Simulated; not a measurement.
# Si2Tm2Cu2, a composed functional: a self-consistent calculation at fixed positions

Program: an electronic-structure code (development build), plane waves with its own PAW datasets. The cell is a slab in vacuum. It was generated, and needn't be a real material.

## Input

Lengths are in Å, energies in eV and positions fractional. Keys for the starting density, mixing and convergence are left out.

```yaml
crystal:
  lattice:
    - [7.053043, 0.0, 0.0]
    - [0.08951, -4.167491, 0.0]
    - [0.0, 0.0, 19.50964387]
  atoms:
    - { symbol: Si, position: [0.769919, 0.572073, 0.44016911] }
    - { symbol: Si, position: [0.20745, 0.071289, 0.48864871] }
    - { symbol: Tm, position: [0.025217, 0.56328, 0.56431803] }
    - { symbol: Tm, position: [0.483072, 0.574407, 0.5602392] }
    - { symbol: Cu, position: [0.273433, 0.624755, 0.43568197] }
    - { symbol: Cu, position: [0.748373, 0.077506, 0.49379435] }
kpoints:
  mp_grid: { grid: [3, 4, 1], shift: [0.0, 0.0, 0.0] }
magnetization:
  spin_polarized: false
scf:
  occupations: { method: fermi_dirac }
  lower_state_search: "off"
hamiltonian:
  pseudopotentials: { kind: paw }
  xc: { exchange: { slater: 0.87, rpbe: 0.13 }, correlation: pbe }
efield:
  axis: 3
  dipole_correction: true
basis:
  ecutwfc: 420
```

## Result

- Free energy: -39557.7125 eV per cell, -6592.9521 eV per atom (its zero depends on the PAW datasets)
- Energy extrapolated to zero smearing: -39557.3226 eV per cell
- Valence electrons: 92
- k-points at the start of the run: 7
- Spin: not polarised

Electrons near each atom are the smooth valence density's integral over a sphere (radii in Å: Si 1.40, Tm 1.40, Cu 1.40). The spheres may overlap, only waves up to 11 Å⁻¹ are summed, and the values aren't ionic charges.

| Atom | Electrons |
|---|---|
| Si 1 | 2.98 |
| Si 2 | 3.26 |
| Tm 3 | 20.91 |
| Tm 4 | 20.84 |
| Cu 5 | 18.42 |
| Cu 6 | 18.53 |

Long-wave Fourier components of the smooth valence density, as the integral over the cell of the density times exp(-iG·r), in electrons:

| h k l | d, Å | Re | Im |
|---|---|---|---|
| 0 0 1 | 19.510 | -85.7 | 7.40 |
| 0 0 2 | 9.755 | 68.5 | -13.1 |
| 1 0 0 | 7.051 | -1.71 | -5.28 |
| 1 0 1 | 6.632 | -1.43 | 4.88 |
| 1 0 -1 | 6.632 | 4.88 | 2.34 |
| 0 0 3 | 6.503 | -44.6 | 16.1 |
| 1 0 2 | 5.715 | 4.02 | -1.13 |
| 1 0 -2 | 5.715 | -7.51 | 3.20 |
| 0 0 4 | 4.877 | 19.2 | -16.2 |
| 1 0 3 | 4.780 | -5.63 | -5.26 |
| 1 0 -3 | 4.780 | 8.96 | -10.1 |
| 0 1 0 | 4.168 | -30.1 | 19.1 |
| 0 1 1 | 4.075 | 25.1 | -25.0 |
| 0 1 -1 | 4.075 | 27.7 | -8.83 |

This state isn't known to be the ground state. Spin polarisation was switched off, and a magnetic state may lie much lower.
